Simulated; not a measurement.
# FeO2H2, B3LYP: a self-consistent calculation at fixed positions

Program: an electronic-structure code (development build), plane waves with its own PAW datasets. The cell is a known structure type with other elements put in, then strained and with its atoms displaced. It was generated, and needn't be a real material.

## Input

Lengths are in Å, energies in eV and positions fractional. Keys for the starting density, mixing and convergence are left out.

```yaml
crystal:
  lattice:
    - [1.589689, 2.720922, 0.086147]
    - [-1.618003, 2.737269, -0.005297]
    - [0.126052, 0.064344, 4.316785]
  atoms:
    - { symbol: Fe, position: [0.005967, 0.996701, 0.990549], spin: 4.0 }
    - { symbol: O, position: [0.356796, 0.316141, 0.219537], spin: 0.0 }
    - { symbol: O, position: [0.662006, 0.6566, 0.779897], spin: 0.0 }
    - { symbol: H, position: [0.336159, 0.341403, 0.438707], spin: 0.0 }
    - { symbol: H, position: [0.650449, 0.676563, 0.559958], spin: 0.0 }
kpoints:
  mp_grid: { grid: [7, 6, 4], shift: [0, 0, 0] }
magnetization:
  spin_polarized: true
scf:
  occupations: { method: fermi_dirac }
hamiltonian:
  pseudopotentials: { kind: paw }
  xc: b3lyp
basis:
  ecutwfc: 420
```

## Result

- Free energy: -5657.7402 eV per cell, -1131.5480 eV per atom (its zero depends on the PAW datasets)
- Energy extrapolated to zero smearing: -5657.7402 eV per cell
- Valence electrons: 30
- k-points at the start of the run: 86
- Spin: collinear
- Total spin moment of the cell: about 4.0 μB

Electrons near each atom are the smooth valence density's integral over a sphere (radii in Å: Fe 1.40, O 0.95, H 0.66). The spheres may overlap, only waves up to 11 Å⁻¹ are summed, and the values aren't ionic charges. The spin moments are the program's own, from other spheres that don't overlap.

| Atom | Electrons | Spin moment, μB |
|---|---|---|
| Fe 1 | 15.78 | 3.37 |
| O 2 | 5.97 | 0.06 |
| O 3 | 5.98 | 0.06 |
| H 4 | 1.13 | 0.00 |
| H 5 | 1.10 | 0.00 |

Long-wave Fourier components of the smooth valence density, as its integral over the cell times exp(-iG·r), in electrons:

| h k l | d, Å | Re | Im |
|---|---|---|---|
| 0 0 1 | 4.310 | 13.9 | 0.77 |
| 0 1 0 | 2.777 | 6.34 | -0.10 |
| 1 0 0 | 2.749 | 5.47 | -0.14 |
| 1 1 0 | 2.728 | 6.65 | -0.27 |
| 1 0 1 | 2.389 | 3.07 | 0.62 |
| 0 1 -1 | 2.372 | 16.3 | 0.08 |
| 1 1 1 | 2.337 | 16.2 | 0.58 |
| 0 1 1 | 2.298 | 2.69 | 0.17 |
| 1 1 -1 | 2.274 | 2.55 | -0.90 |
| 1 0 -1 | 2.252 | 15.1 | -1.21 |
| 0 0 2 | 2.155 | 2.98 | 1.04 |
| 1 0 2 | 1.752 | 8.62 | 0.53 |
| 0 1 -2 | 1.732 | 10.4 | -0.37 |
| 1 1 2 | 1.716 | 10.1 | 0.84 |

This state isn't known to be the ground state. A hybrid can settle in a wrong state on a partly filled d or f shell, so these values are doubtful.
